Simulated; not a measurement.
# Ba2Zn2F8, PBE: a self-consistent calculation at fixed positions

Program: an electronic-structure code (development build), plane waves with its own PAW datasets. The cell is disordered. It was generated, and needn't be a real material.

## Input

Lengths are in Å, energies in eV and positions fractional. Keys for the starting density, mixing and convergence are left out.

```yaml
crystal:
  lattice:
    - [5.286949, -0.751114, -0.333328]
    - [0.39048, 5.126647, -0.200257]
    - [-0.010295, 0.484947, 6.608728]
  atoms:
    - { symbol: Ba, position: [0.563287, 0.653476, 0.539134] }
    - { symbol: Ba, position: [0.635487, 0.114346, 0.076436] }
    - { symbol: Zn, position: [0.255199, 0.127558, 0.676455] }
    - { symbol: Zn, position: [0.164719, 0.426893, 0.190922] }
    - { symbol: F, position: [0.090135, 0.749488, 0.766471] }
    - { symbol: F, position: [0.036018, 0.450046, 0.564584] }
    - { symbol: F, position: [0.842749, 0.686289, 0.920363] }
    - { symbol: F, position: [0.757347, 0.163761, 0.592251] }
    - { symbol: F, position: [0.235017, 0.007152, 0.357996] }
    - { symbol: F, position: [0.980246, 0.178758, 0.413665] }
    - { symbol: F, position: [0.234599, 0.47033, 0.855203] }
    - { symbol: F, position: [0.913946, 0.407667, 0.800309] }
kpoints:
  mp_grid: { grid: [4, 4, 3], shift: [0.0, 0.5, 0.0] }
magnetization:
  spin_polarized: false
scf:
  occupations: { method: fermi_dirac }
  lower_state_search: "off"
hamiltonian:
  pseudopotentials: { kind: paw }
  xc: pbe
basis:
  ecutwfc: 420
```

## Result

- Free energy: -24989.5295 eV per cell, -2082.4608 eV per atom (its zero depends on the PAW datasets)
- Energy extrapolated to zero smearing: -24989.4219 eV per cell
- Valence electrons: 100
- k-points at the start of the run: 24
- Spin: not polarised

Electrons near each atom are the smooth valence density's integral over a sphere (radii in Å: Ba 1.40, Zn 1.40, F 0.96). The spheres may overlap, only waves up to 11 Å⁻¹ are summed, and the values aren't ionic charges.

| Atom | Electrons |
|---|---|
| Ba 1 | 7.37 |
| Ba 2 | 7.34 |
| Zn 3 | 11.07 |
| Zn 4 | 11.01 |
| F 5 | 6.69 |
| F 6 | 6.72 |
| F 7 | 6.68 |
| F 8 | 6.67 |
| F 9 | 6.69 |
| F 10 | 6.75 |
| F 11 | 6.70 |
| F 12 | 6.73 |

Long-wave Fourier components of the smooth valence density, as its integral over the cell times exp(-iG·r), in electrons:

| h k l | d, Å | Re | Im |
|---|---|---|---|
| 0 0 1 | 6.606 | -10.5 | 17.1 |
| 1 0 0 | 5.326 | 23.3 | -13.6 |
| 0 1 0 | 5.133 | -8.76 | -16.8 |
| 1 0 -1 | 4.300 | 0.40 | -3.06 |
| 0 1 1 | 4.112 | -15.2 | 3.04 |
| 1 0 1 | 4.008 | -4.85 | 10.1 |
| 0 1 -1 | 3.996 | -6.00 | 15.1 |
| 1 -1 0 | 3.812 | -7.70 | 8.14 |
| 1 1 0 | 3.590 | -17.3 | -2.94 |
| 1 -1 -1 | 3.412 | -14.0 | 0.54 |
| 0 0 2 | 3.303 | -6.71 | -1.96 |
| 1 -1 1 | 3.202 | 9.54 | -6.79 |
| 1 1 -1 | 3.192 | -8.13 | 23.2 |
| 1 1 1 | 3.118 | -8.93 | 16.5 |

This state isn't known to be the ground state.
